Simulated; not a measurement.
# Sm3In, PBE: a self-consistent calculation at fixed positions

Program: an electronic-structure code (development build), plane waves with its own PAW datasets. The cell matches entry 1539139 of the Crystallography Open Database, at 0.991 times its volume per atom.

## Input

Lengths are in Å, energies in eV and positions fractional. Keys for the starting density, mixing and convergence are left out.

```yaml
crystal:
  lattice:
    - [4.884791, 0.0, 0.0]
    - [0.0, 4.884791, 0.0]
    - [0.0, 0.0, 4.884791]
  atoms:
    - { symbol: Sm, position: [0.0, 0.5, 0.5] }
    - { symbol: Sm, position: [0.5, 0.0, 0.5] }
    - { symbol: Sm, position: [0.5, 0.5, 0.0] }
    - { symbol: In, position: [0.0, 0.0, 0.0] }
kpoints:
  mp_grid: { grid: [4, 4, 4], shift: [0.0, 0.0, 0.0] }
magnetization:
  spin_polarized: false
scf:
  occupations: { method: fermi_dirac }
  lower_state_search: "off"
hamiltonian:
  pseudopotentials: { kind: paw }
  xc: pbe
basis:
  ecutwfc: 420
```

## Result

- Free energy: -30319.2999 eV per cell, -7579.8250 eV per atom (its zero depends on the PAW datasets)
- Energy extrapolated to zero smearing: -30318.2180 eV per cell
- Valence electrons: 61
- k-points at the start of the run: 10
- Spin: not polarised

Electrons near each atom are the smooth valence density's integral over a sphere (radii in Å: Sm 1.40, In 1.40). The spheres may overlap, only waves up to 11 Å⁻¹ are summed, and the values aren't ionic charges.

| Atom | Electrons |
|---|---|
| Sm 1 | 13.77 |
| Sm 2 | 13.77 |
| Sm 3 | 13.77 |
| In 4 | 11.52 |

Long-wave Fourier components of the smooth valence density, as its integral over the cell times exp(-iG·r), in electrons:

| h k l | d, Å | Re | Im |
|---|---|---|---|
| 0 0 1 | 4.885 | -1.86 | 0.00 |
| 0 1 0 | 4.885 | -1.86 | 0.00 |
| 1 0 0 | 4.885 | -1.86 | 0.00 |
| 0 1 1 | 3.454 | -1.24 | 0.00 |
| 0 1 -1 | 3.454 | -1.24 | 0.00 |
| 1 0 1 | 3.454 | -1.24 | 0.00 |
| 1 0 -1 | 3.454 | -1.24 | 0.00 |
| 1 1 0 | 3.454 | -1.24 | 0.00 |
| 1 -1 0 | 3.454 | -1.24 | 0.00 |
| 1 1 1 | 2.820 | 31.4 | 0.00 |
| 1 1 -1 | 2.820 | 31.4 | 0.00 |
| 1 -1 1 | 2.820 | 31.4 | 0.00 |
| 1 -1 -1 | 2.820 | 31.4 | 0.00 |
| 0 0 2 | 2.442 | 26.8 | 0.00 |

This state isn't known to be the ground state.
